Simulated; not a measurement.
# Pr2Co2AlC, PBE: a self-consistent calculation at fixed positions

Program: an electronic-structure code (development build), plane waves with its own PAW datasets. The cell matches entry 7713550 of the Crystallography Open Database, at 1.029 times its volume per atom.

## Input

Lengths are in Å, energies in eV and positions fractional. Keys for the starting density, mixing and convergence are left out.

```yaml
crystal:
  lattice:
    - [-2.08398, 3.086451, 4.463725]
    - [4.167961, 0.0, 0.0]
    - [2.08398, 3.086451, -4.463725]
  atoms:
    - { symbol: Pr, position: [0.19019, 0.69019, 0.80981] }
    - { symbol: Pr, position: [0.80981, 0.30981, 0.19019] }
    - { symbol: Co, position: [0.29263, 0.0, 0.29263] }
    - { symbol: Co, position: [0.70737, 0.0, 0.70737] }
    - { symbol: Al, position: [0.5, 0.5, 0.5] }
    - { symbol: C, position: [0.0, 0.0, 0.0] }
kpoints:
  mp_grid: { grid: [4, 5, 4], shift: [0.5, 0.5, 0.5] }
magnetization:
  spin_polarized: false
scf:
  occupations: { method: fermi_dirac }
  lower_state_search: "off"
hamiltonian:
  pseudopotentials: { kind: paw }
  xc: pbe
basis:
  ecutwfc: 420
```

## Result

- Free energy: -24910.8862 eV per cell, -4151.8144 eV per atom (its zero depends on the PAW datasets)
- Energy extrapolated to zero smearing: -24910.4082 eV per cell
- Valence electrons: 67
- k-points at the start of the run: 26
- Spin: not polarised

Electrons near each atom are the smooth valence density's integral over a sphere (radii in Å: Pr 1.40, Co 1.39, Al 1.40, C 1.06). The spheres may overlap, only waves up to 11 Å⁻¹ are summed, and the values aren't ionic charges.

| Atom | Electrons |
|---|---|
| Pr 1 | 10.40 |
| Pr 2 | 10.40 |
| Co 3 | 17.13 |
| Co 4 | 17.13 |
| Al 5 | 2.26 |
| C 6 | 3.90 |

Long-wave Fourier components of the smooth valence density, as its integral over the cell times exp(-iG·r), in electrons:

| h k l | d, Å | Re | Im |
|---|---|---|---|
| 0 0 1 | 5.077 | 0.39 | 0.00 |
| 1 0 0 | 5.077 | 0.39 | 0.00 |
| 1 0 -1 | 4.464 | 21.8 | 0.00 |
| 0 1 0 | 3.777 | 24.4 | 0.00 |
| 1 -1 -1 | 3.777 | 24.4 | 0.00 |
| 0 1 1 | 3.454 | -17.0 | 0.00 |
| 1 -1 0 | 3.454 | -17.0 | 0.00 |
| 1 0 1 | 3.087 | -7.33 | 0.00 |
| 0 1 -1 | 2.732 | 3.18 | 0.00 |
| 1 1 0 | 2.732 | 3.18 | 0.00 |
| 1 -1 -2 | 2.732 | 3.18 | 0.00 |
| 2 -1 -1 | 2.732 | 3.18 | 0.00 |
| 1 0 -2 | 2.681 | -12.9 | 0.00 |
| 2 0 -1 | 2.681 | -12.9 | 0.00 |

This state isn't known to be the ground state.
